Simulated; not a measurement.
# Pb2Ag2Br2O2, Hartree-Fock: a self-consistent calculation at fixed positions

Program: an electronic-structure code (development build), plane waves with its own PAW datasets. The cell is strained, with displaced atoms. It was generated, and needn't be a real material.

## Input

Lengths are in Å, energies in eV and positions fractional. Keys for the starting density, mixing and convergence are left out.

```yaml
crystal:
  lattice:
    - [4.059198, -0.026145, -0.0185]
    - [-0.026145, 4.024475, -0.002385]
    - [-0.051443, -0.006633, 11.16739]
  atoms:
    - { symbol: Pb, position: [0.242196, 0.239864, 0.886498] }
    - { symbol: Pb, position: [0.750907, 0.753271, 0.116124] }
    - { symbol: Ag, position: [0.25092, 0.235017, 0.344555] }
    - { symbol: Ag, position: [0.76293, 0.758207, 0.654838] }
    - { symbol: Br, position: [0.219743, 0.261743, 0.596461] }
    - { symbol: Br, position: [0.759944, 0.742298, 0.3953] }
    - { symbol: O, position: [0.75659, 0.243873, 0.000126] }
    - { symbol: O, position: [0.258426, 0.753013, 0.002058] }
kpoints:
  mp_grid: { grid: [3, 3, 1], shift: [0, 0, 0] }
magnetization:
  spin_polarized: false
scf:
  occupations: { method: fermi_dirac }
hamiltonian:
  pseudopotentials: { kind: paw }
  xc: hf
basis:
  ecutwfc: 420
```

## Result

The hybrid ran on the mesh above. Its free energy and density were then corrected to a 5×5×2 mesh, by adding the change that a PBE run showed between the two meshes.

- Free energy: -45216.8120 eV per cell, -5652.1015 eV per atom (its zero depends on the PAW datasets)
- Valence electrons: 92
- k-points at the start of the run: 5
- Spin: not polarised

Electrons near each atom are the smooth valence density's integral over a sphere (radii in Å: Pb 1.40, Ag 1.40, Br 1.40, O 0.95). The spheres may overlap, only waves up to 11 Å⁻¹ are summed, and the values aren't ionic charges.

| Atom | Electrons |
|---|---|
| Pb 1 | 11.78 |
| Pb 2 | 11.79 |
| Ag 3 | 17.84 |
| Ag 4 | 17.83 |
| Br 5 | 6.22 |
| Br 6 | 6.23 |
| O 7 | 5.74 |
| O 8 | 5.74 |

Long-wave Fourier components of the smooth valence density, as its integral over the cell times exp(-iG·r), in electrons:

| h k l | d, Å | Re | Im |
|---|---|---|---|
| 0 0 1 | 11.167 | 0.49 | -0.56 |
| 0 0 2 | 5.583 | 5.44 | -0.08 |
| 1 0 0 | 4.059 | 2.72 | 0.04 |
| 0 1 0 | 4.024 | 2.73 | 0.07 |
| 1 0 -1 | 3.826 | 5.86 | -1.63 |
| 1 0 1 | 3.804 | -8.18 | 1.55 |
| 0 1 -1 | 3.787 | 6.94 | 0.28 |
| 0 1 1 | 3.784 | -6.78 | -0.34 |
| 0 0 3 | 3.722 | 31.0 | 0.40 |
| 1 0 -2 | 3.297 | -34.9 | 0.72 |
| 1 0 2 | 3.269 | 34.5 | -1.61 |
| 0 1 -2 | 3.267 | -35.2 | -1.45 |
| 0 1 2 | 3.263 | 34.2 | 0.45 |
| 1 -1 0 | 2.876 | 35.2 | -0.70 |

This state isn't known to be the ground state.
